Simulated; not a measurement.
# Cd4C4O12P, r2SCAN: a self-consistent calculation at fixed positions

Program: an electronic-structure code (development build), plane waves with its own PAW datasets. The cell is a crystal's, with a point defect. It was generated, and needn't be a real material. It carries a charge of +1 e.

## Input

Lengths are in Å, energies in eV and positions fractional. Keys for the starting density, mixing and convergence are left out.

```yaml
crystal:
  lattice:
    - [4.919366, 3.081919, -5.683455]
    - [-2.301451, 4.26986, -0.041287]
    - [2.509097, 1.490537, 5.70184]
  atoms:
    - { symbol: Cd, position: [0.012833, 0.00037, 0.012511] }
    - { symbol: Cd, position: [0.52202, 0.548796, 0.510216] }
    - { symbol: Cd, position: [0.981436, 0.465255, 0.496294] }
    - { symbol: Cd, position: [0.508381, 0.998537, 0.997115] }
    - { symbol: C, position: [0.247231, 0.494294, 0.020684] }
    - { symbol: C, position: [0.737704, 0.980443, 0.508063] }
    - { symbol: C, position: [0.250045, 0.991076, 0.508213] }
    - { symbol: C, position: [0.755154, 0.49198, 0.975993] }
    - { symbol: O, position: [0.370171, 0.362282, 0.112055] }
    - { symbol: O, position: [0.855985, 0.858194, 0.613044] }
    - { symbol: O, position: [0.264501, 0.774814, 0.003366] }
    - { symbol: O, position: [0.769387, 0.252696, 0.512621] }
    - { symbol: O, position: [0.119528, 0.371146, 0.881633] }
    - { symbol: O, position: [0.608453, 0.892174, 0.399728] }
    - { symbol: O, position: [0.128542, 0.158949, 0.370677] }
    - { symbol: O, position: [0.599618, 0.657017, 0.861002] }
    - { symbol: O, position: [0.24511, 0.709911, 0.498488] }
    - { symbol: O, position: [0.730509, 0.217326, 0.979082] }
    - { symbol: O, position: [0.378163, 0.108577, 0.640509] }
    - { symbol: O, position: [0.895049, 0.61702, 0.144951] }
    - { symbol: P, position: [0.37828, 0.4981, 0.80286] }
kpoints:
  mp_grid: { grid: [3, 4, 3], shift: [0.5, 0.5, 0.5] }
magnetization:
  spin_polarized: false
scf:
  occupations: { method: gaussian, width: 0.0741 }
  lower_state_search: "off"
hamiltonian:
  pseudopotentials: { kind: paw }
  xc: r2scan
total_charge: 1
basis:
  ecutwfc: 500
```

## Result

- Free energy: -41654.5437 eV per cell, -1983.5497 eV per atom (its zero depends on the PAW datasets)
- Energy extrapolated to zero smearing: -41654.5308 eV per cell
- Valence electrons: 172
- k-points at the start of the run: 18
- Spin: not polarised

Electrons near each atom are the smooth valence density's integral over a sphere (radii in Å: Cd 1.40, C 1.06, O 0.95, P 1.39). The spheres may overlap, only waves up to 11 Å⁻¹ are summed, and the values aren't ionic charges.

| Atom | Electrons |
|---|---|
| Cd 1 | 18.48 |
| Cd 2 | 18.78 |
| Cd 3 | 18.68 |
| Cd 4 | 18.80 |
| C 5 | 6.24 |
| C 6 | 6.94 |
| C 7 | 5.41 |
| C 8 | 4.59 |
| O 9 | 6.20 |
| O 10 | 6.24 |
| O 11 | 5.85 |
| O 12 | 5.92 |
| O 13 | 5.90 |
| O 14 | 6.19 |
| O 15 | 5.89 |
| O 16 | 5.86 |
| O 17 | 5.83 |
| O 18 | 5.84 |
| O 19 | 5.96 |
| O 20 | 5.68 |
| P 21 | 4.88 |

Long-wave Fourier components of the smooth valence density, as the integral over the cell of the density times exp(-iG·r), in electrons:

| h k l | d, Å | Re | Im |
|---|---|---|---|
| 1 0 0 | 7.743 | -4.24 | 0.13 |
| 0 0 1 | 6.113 | 0.28 | 5.25 |
| 1 0 -1 | 5.695 | -1.22 | -0.04 |
| 0 1 0 | 4.842 | -0.97 | 1.23 |
| 1 0 1 | 4.224 | -2.60 | -15.3 |
| 1 1 0 | 4.218 | -3.05 | -9.93 |
| 1 -1 0 | 4.001 | -1.50 | 10.0 |
| 2 0 0 | 3.872 | 33.2 | -1.75 |
| 0 1 1 | 3.849 | 32.6 | -5.25 |
| 2 0 -1 | 3.828 | 4.38 | -0.92 |
| 0 1 -1 | 3.744 | 34.3 | -0.81 |
| 1 1 -1 | 3.720 | 2.61 | 9.44 |
| 1 -1 -1 | 3.659 | 3.14 | -6.56 |
| 1 1 1 | 3.268 | 2.77 | 12.7 |

This state isn't known to be the ground state.
